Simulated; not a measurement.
# Au3S8P2, PBEsol: a self-consistent calculation at fixed positions

Program: an electronic-structure code (development build), plane waves with its own PAW datasets. The cell is a known structure type with other elements put in, at an estimated volume. It was generated, and needn't be a real material.

## Input

Lengths are in Å, energies in eV and positions fractional. Keys for the starting density, mixing and convergence are left out.

```yaml
crystal:
  lattice:
    - [6.943618, 0.0, 0.0]
    - [-3.471809, 6.01335, 0.0]
    - [0.0, 0.0, 7.352962]
  atoms:
    - { symbol: Au, position: [0.5, 0.0, 0.0] }
    - { symbol: Au, position: [0.0, 0.5, 0.0] }
    - { symbol: Au, position: [0.5, 0.5, 0.0] }
    - { symbol: S, position: [0.174, 0.826, 0.177] }
    - { symbol: S, position: [0.174, 0.348, 0.177] }
    - { symbol: S, position: [0.652, 0.826, 0.177] }
    - { symbol: S, position: [0.826, 0.174, 0.823] }
    - { symbol: S, position: [0.348, 0.174, 0.823] }
    - { symbol: S, position: [0.826, 0.652, 0.823] }
    - { symbol: P, position: [0.3333, 0.6667, 0.3] }
    - { symbol: P, position: [0.6667, 0.3333, 0.7] }
    - { symbol: S, position: [0.3333, 0.6667, 0.58] }
    - { symbol: S, position: [0.6667, 0.3333, 0.42] }
kpoints:
  mp_grid: { grid: [3, 3, 3], shift: [0.0, 0.0, 0.0] }
magnetization:
  spin_polarized: false
scf:
  occupations: { method: gaussian, width: 0.1525 }
  lower_state_search: "off"
hamiltonian:
  pseudopotentials: { kind: paw }
  xc: pbesol
basis:
  ecutwfc: 420
```

## Result

- Free energy: -47579.2331 eV per cell, -3659.9410 eV per atom (its zero depends on the PAW datasets)
- Energy extrapolated to zero smearing: -47579.1824 eV per cell
- Valence electrons: 115
- k-points at the start of the run: 10
- Spin: not polarised

Electrons near each atom are the smooth valence density's integral over a sphere (radii in Å: Au 1.40, S 1.32, P 1.39). The spheres may overlap, only waves up to 11 Å⁻¹ are summed, and the values aren't ionic charges.

| Atom | Electrons |
|---|---|
| Au 1 | 18.15 |
| Au 2 | 18.15 |
| Au 3 | 18.15 |
| S 4 | 5.53 |
| S 5 | 5.53 |
| S 6 | 5.53 |
| S 7 | 5.53 |
| S 8 | 5.53 |
| S 9 | 5.53 |
| P 10 | 5.34 |
| P 11 | 5.34 |
| S 12 | 5.27 |
| S 13 | 5.27 |

Long-wave Fourier components of the smooth valence density, as its integral over the cell times exp(-iG·r), in electrons:

| h k l | d, Å | Re | Im |
|---|---|---|---|
| 0 0 1 | 7.353 | 53.7 | 0.00 |
| 0 1 0 | 6.013 | -22.0 | 0.00 |
| 1 0 0 | 6.013 | -22.0 | 0.00 |
| 1 -1 0 | 6.013 | -22.0 | 0.00 |
| 0 1 1 | 4.655 | -0.67 | 0.00 |
| 0 1 -1 | 4.655 | -18.1 | 0.00 |
| 1 0 1 | 4.655 | -18.1 | 0.00 |
| 1 0 -1 | 4.655 | -0.67 | 0.00 |
| 1 -1 1 | 4.655 | -0.66 | 0.00 |
| 1 -1 -1 | 4.655 | -18.1 | 0.00 |
| 0 0 2 | 3.676 | 28.5 | 0.00 |
| 1 1 0 | 3.472 | -8.62 | 0.00 |
| 1 -2 0 | 3.472 | -8.62 | 0.00 |
| 2 -1 0 | 3.472 | -8.62 | 0.00 |

This state isn't known to be the ground state.
